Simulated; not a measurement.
# Cd3Ba, PBE with spin-orbit coupling: a self-consistent calculation at fixed positions

Program: an electronic-structure code (development build), plane waves with its own PAW datasets. The cell is a known structure type with other elements put in, then strained and with its atoms displaced. It was generated, and needn't be a real material.

## Input

Lengths are in Å, energies in eV and positions fractional. Keys for the starting density, mixing and convergence are left out.

```yaml
crystal:
  lattice:
    - [4.48189, 0.040535, -0.098072]
    - [0.040535, 4.721275, 0.081244]
    - [-0.098072, 0.081244, 4.46295]
  atoms:
    - { symbol: Cd, position: [0.995784, 0.493554, 0.497533] }
    - { symbol: Cd, position: [0.498586, 0.997656, 0.474904] }
    - { symbol: Cd, position: [0.503015, 0.520718, 0.003292] }
    - { symbol: Ba, position: [0.004374, 0.973887, 0.010064] }
kpoints:
  mp_grid: { grid: [4, 4, 4], shift: [0.0, 0.0, 0.0] }
magnetization:
  noncollinear: true
  spin_orbit: true
scf:
  occupations: { method: fermi_dirac }
hamiltonian:
  pseudopotentials: { kind: paw_fr }
  xc: pbe
basis:
  ecutwfc: 420
```

## Result

- Free energy: -30724.8726 eV per cell, -7681.2182 eV per atom (its zero depends on the PAW datasets)
- Energy extrapolated to zero smearing: -30724.8093 eV per cell
- Valence electrons: 70
- k-points at the start of the run: 36
- Spin: spinor wavefunctions, with every site's spin moment under 0.01 μB

Electrons near each atom are the smooth valence density's integral over a sphere (radii in Å: Cd 1.40, Ba 1.40). The spheres may overlap, only waves up to 11 Å⁻¹ are summed, and the values aren't ionic charges.

| Atom | Electrons |
|---|---|
| Cd 1 | 18.81 |
| Cd 2 | 18.83 |
| Cd 3 | 18.82 |
| Ba 4 | 7.58 |

Long-wave Fourier components of the smooth valence density, as its integral over the cell times exp(-iG·r), in electrons:

| h k l | d, Å | Re | Im |
|---|---|---|---|
| 0 1 0 | 4.718 | -10.5 | 2.78 |
| 1 0 0 | 4.478 | -10.5 | 0.44 |
| 0 0 1 | 4.458 | -10.3 | -3.57 |
| 0 1 1 | 3.300 | -9.94 | 0.90 |
| 1 1 0 | 3.279 | -10.4 | -2.87 |
| 1 0 -1 | 3.232 | -10.4 | -2.14 |
| 1 -1 0 | 3.218 | -10.4 | 1.12 |
| 0 1 -1 | 3.184 | -10.0 | 4.73 |
| 1 0 1 | 3.091 | -10.3 | 1.93 |
| 1 -1 -1 | 2.682 | 39.5 | -1.08 |
| 1 1 -1 | 2.651 | 39.1 | -2.10 |
| 1 1 1 | 2.632 | 38.7 | 1.33 |
| 1 -1 1 | 2.542 | 37.6 | 2.31 |
| 0 2 0 | 2.359 | 34.5 | -1.01 |

This state isn't known to be the ground state.
